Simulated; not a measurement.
# Tm4S6, a composed functional: a self-consistent calculation at fixed positions

Program: an electronic-structure code (development build), plane waves with its own PAW datasets. The cell matches entry 9007753 of the Crystallography Open Database, at 1.000 times its volume per atom.

## Input

Lengths are in Å, energies in eV and positions fractional. Keys for the starting density, mixing and convergence are left out.

```yaml
crystal:
  lattice:
    - [6.769045, 0.0, 0.0]
    - [-3.384522, 1.954052, 6.079608]
    - [-3.384522, -5.862165, 0.0]
  atoms:
    - { symbol: Tm, position: [0.70014, 0.05021, 0.35007] }
    - { symbol: Tm, position: [0.29986, 0.44979, 0.14993] }
    - { symbol: Tm, position: [0.29986, 0.94979, 0.64993] }
    - { symbol: Tm, position: [0.70014, 0.55021, 0.85007] }
    - { symbol: S, position: [0.8026, 0.75, 0.25] }
    - { symbol: S, position: [0.1974, 0.75, 0.9474] }
    - { symbol: S, position: [0.5, 0.75, 0.5526] }
    - { symbol: S, position: [0.1974, 0.25, 0.75] }
    - { symbol: S, position: [0.8026, 0.25, 0.0526] }
    - { symbol: S, position: [0.5, 0.25, 0.4474] }
kpoints:
  mp_grid: { grid: [4, 3, 3], shift: [0.0, 0.0, 0.5] }
magnetization:
  spin_polarized: false
scf:
  occupations: { method: gaussian, width: 0.0666 }
  lower_state_search: "off"
hamiltonian:
  pseudopotentials: { kind: paw }
  xc: { exchange: { slater: 0.14, b88: 0.86 }, correlation: lda }
basis:
  ecutwfc: 420
```

## Result

- Free energy: -57414.1935 eV per cell, -5741.4194 eV per atom (its zero depends on the PAW datasets)
- Energy extrapolated to zero smearing: -57414.1261 eV per cell
- Valence electrons: 128
- k-points at the start of the run: 19
- Spin: not polarised

Electrons near each atom are the smooth valence density's integral over a sphere (radii in Å: Tm 1.40, S 1.32). The spheres may overlap, only waves up to 11 Å⁻¹ are summed, and the values aren't ionic charges.

| Atom | Electrons |
|---|---|
| Tm 1 | 20.90 |
| Tm 2 | 20.90 |
| Tm 3 | 20.90 |
| Tm 4 | 20.90 |
| S 5 | 5.43 |
| S 6 | 5.43 |
| S 7 | 5.43 |
| S 8 | 5.43 |
| S 9 | 5.43 |
| S 10 | 5.43 |

Long-wave Fourier components of the smooth valence density, as its integral over the cell times exp(-iG·r), in electrons:

| h k l | d, Å | Re | Im |
|---|---|---|---|
| 0 1 -1 | 4.931 | -27.1 | 0.00 |
| 1 0 0 | 4.931 | -27.1 | 0.00 |
| 1 -1 -1 | 4.931 | -27.1 | 0.00 |
| 0 1 1 | 3.599 | -53.4 | 0.00 |
| 1 1 -1 | 3.599 | -53.4 | 0.00 |
| 1 -2 0 | 3.599 | -53.4 | 0.00 |
| 1 0 -2 | 3.385 | 57.7 | 0.00 |
| 1 -1 1 | 3.385 | 57.7 | 0.00 |
| 2 -1 -1 | 3.385 | 57.7 | 0.00 |
| 0 2 0 | 3.040 | 34.8 | 0.00 |
| 1 0 1 | 2.957 | 13.3 | 0.00 |
| 1 -2 1 | 2.957 | -13.3 | 0.00 |
| 1 -1 -2 | 2.957 | -13.3 | 0.00 |
| 2 -2 -1 | 2.957 | 13.3 | 0.00 |

This state isn't known to be the ground state.
